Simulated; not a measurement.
# Pb2Ti2O6, LDA: a self-consistent calculation at fixed positions

Program: an electronic-structure code (development build), plane waves with its own PAW datasets. The cell is a known structure type with other elements put in, then strained and with its atoms displaced. It was generated, and needn't be a real material.

## Input

Lengths are in Å, energies in eV and positions fractional. Keys for the starting density, mixing and convergence are left out.

```yaml
crystal:
  lattice:
    - [2.374531, -1.799178, -4.633129]
    - [0.006623, 2.974259, -4.606402]
    - [3.538893, 1.844373, 4.654824]
  atoms:
    - { symbol: Pb, position: [0.332901, 0.336, 0.02168] }
    - { symbol: Pb, position: [0.667129, 0.640577, 0.976086] }
    - { symbol: Ti, position: [0.152201, 0.136, 0.453513] }
    - { symbol: Ti, position: [0.841237, 0.861361, 0.569435] }
    - { symbol: O, position: [0.558537, 0.966341, 0.782417] }
    - { symbol: O, position: [0.234801, 0.558956, 0.782808] }
    - { symbol: O, position: [0.962819, 0.257985, 0.766611] }
    - { symbol: O, position: [0.450894, 0.035112, 0.21412] }
    - { symbol: O, position: [0.73478, 0.469491, 0.242907] }
    - { symbol: O, position: [0.996179, 0.768279, 0.219988] }
kpoints:
  mp_grid: { grid: [4, 4, 4], shift: [0.0, 0.5, 0.5] }
magnetization:
  spin_polarized: false
scf:
  occupations: { method: fermi_dirac }
  lower_state_search: "off"
hamiltonian:
  pseudopotentials: { kind: paw }
  xc: lda
basis:
  ecutwfc: 420
```

## Result

- Free energy: -31433.7178 eV per cell, -3143.3718 eV per atom (its zero depends on the PAW datasets)
- Energy extrapolated to zero smearing: -31433.6013 eV per cell
- Valence electrons: 88
- k-points at the start of the run: 32
- Spin: not polarised

Electrons near each atom are the smooth valence density's integral over a sphere (radii in Å: Pb 1.40, Ti 1.40, O 0.95). The spheres may overlap, only waves up to 11 Å⁻¹ are summed, and the values aren't ionic charges.

| Atom | Electrons |
|---|---|
| Pb 1 | 12.68 |
| Pb 2 | 12.73 |
| Ti 3 | 10.71 |
| Ti 4 | 10.77 |
| O 5 | 5.68 |
| O 6 | 5.67 |
| O 7 | 5.72 |
| O 8 | 5.67 |
| O 9 | 5.66 |
| O 10 | 5.71 |

Long-wave Fourier components of the smooth valence density, as the integral over the cell of the density times exp(-iG·r), in electrons:

| h k l | d, Å | Re | Im |
|---|---|---|---|
| 0 0 1 | 5.120 | 8.65 | 1.41 |
| 1 1 -1 | 4.628 | -1.02 | 1.30 |
| 0 1 0 | 4.449 | 0.85 | 0.10 |
| 1 0 0 | 4.430 | 0.61 | 1.86 |
| 1 0 -1 | 4.045 | -17.2 | -1.94 |
| 1 1 0 | 4.015 | -18.5 | -0.28 |
| 0 1 -1 | 3.980 | -18.4 | 0.17 |
| 1 1 -2 | 3.048 | -17.5 | -3.12 |
| 0 1 1 | 2.959 | -17.3 | 0.24 |
| 1 0 1 | 2.923 | -16.1 | 0.77 |
| 2 1 -1 | 2.751 | 15.9 | 1.46 |
| 1 2 -1 | 2.739 | 14.0 | 3.72 |
| 1 -1 0 | 2.664 | 16.3 | -1.16 |
| 1 0 -2 | 2.603 | -5.87 | -1.48 |

This state isn't known to be the ground state.
